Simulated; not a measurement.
# Fe2Cr4S8, PBE: a self-consistent calculation at fixed positions

Program: an electronic-structure code (development build), plane waves with its own PAW datasets. The cell is strained, with displaced atoms. It was generated, and needn't be a real material.

## Input

Lengths are in Å, energies in eV and positions fractional. Keys for the starting density, mixing and convergence are left out.

```yaml
crystal:
  lattice:
    - [0.024201, 5.000863, 4.991926]
    - [5.064408, -0.022884, 5.039011]
    - [5.137302, 5.120842, -0.095777]
  atoms:
    - { symbol: Fe, position: [0.00924, 0.988489, 0.008754] }
    - { symbol: Fe, position: [0.249003, 0.258045, 0.257692] }
    - { symbol: Cr, position: [0.622075, 0.632593, 0.632395] }
    - { symbol: Cr, position: [0.131915, 0.6057, 0.636636] }
    - { symbol: Cr, position: [0.625065, 0.610343, 0.12404] }
    - { symbol: Cr, position: [0.623452, 0.132782, 0.605498] }
    - { symbol: S, position: [0.376895, 0.392077, 0.375723] }
    - { symbol: S, position: [0.422631, 0.861454, 0.853204] }
    - { symbol: S, position: [0.398815, 0.391811, 0.859944] }
    - { symbol: S, position: [0.867826, 0.402685, 0.854406] }
    - { symbol: S, position: [0.829293, 0.391029, 0.390995] }
    - { symbol: S, position: [0.877497, 0.84517, 0.881437] }
    - { symbol: S, position: [0.375552, 0.849785, 0.385689] }
    - { symbol: S, position: [0.869465, 0.85431, 0.419281] }
kpoints:
  mp_grid: { grid: [3, 3, 3], shift: [0.5, 0.0, 0.0] }
magnetization:
  spin_polarized: false
scf:
  occupations: { method: methfessel_paxton, width: 0.0614 }
  lower_state_search: "off"
hamiltonian:
  pseudopotentials: { kind: paw }
  xc: pbe
total_charge: 1
basis:
  ecutwfc: 420
```

## Result

- Free energy: -29697.9920 eV per cell, -2121.2851 eV per atom (its zero depends on the PAW datasets)
- Energy extrapolated to zero smearing: -29697.9929 eV per cell
- Valence electrons: 135
- k-points at the start of the run: 14
- Spin: not polarised

Electrons near each atom are the smooth valence density's integral over a sphere (radii in Å: Fe 1.40, Cr 1.40, S 1.32). The spheres may overlap, only waves up to 11 Å⁻¹ are summed, and the values aren't ionic charges.

| Atom | Electrons |
|---|---|
| Fe 1 | 15.31 |
| Fe 2 | 15.47 |
| Cr 3 | 13.46 |
| Cr 4 | 13.27 |
| Cr 5 | 13.27 |
| Cr 6 | 13.22 |
| S 7 | 5.42 |
| S 8 | 5.38 |
| S 9 | 5.28 |
| S 10 | 5.34 |
| S 11 | 5.33 |
| S 12 | 5.24 |
| S 13 | 5.25 |
| S 14 | 5.34 |

Long-wave Fourier components of the smooth valence density, as its integral over the cell times exp(-iG·r), in electrons:

| h k l | d, Å | Re | Im |
|---|---|---|---|
| 0 0 1 | 5.971 | -6.19 | 4.91 |
| 0 1 0 | 5.858 | -9.14 | 5.65 |
| 1 1 1 | 5.822 | -0.89 | -7.41 |
| 1 0 0 | 5.786 | -6.25 | 4.33 |
| 0 1 1 | 5.088 | -3.28 | 1.41 |
| 1 0 1 | 5.070 | 1.11 | -0.74 |
| 1 1 0 | 5.062 | 0.44 | 0.80 |
| 0 1 -1 | 3.633 | 25.3 | 4.26 |
| 1 1 2 | 3.626 | 24.8 | 1.02 |
| 1 0 -1 | 3.605 | 25.5 | -0.22 |
| 1 2 1 | 3.572 | 24.7 | 1.43 |
| 1 -1 0 | 3.558 | 25.1 | -1.11 |
| 2 1 1 | 3.533 | 24.7 | -0.12 |
| 1 0 2 | 3.100 | 23.8 | 25.3 |

This state isn't known to be the ground state.
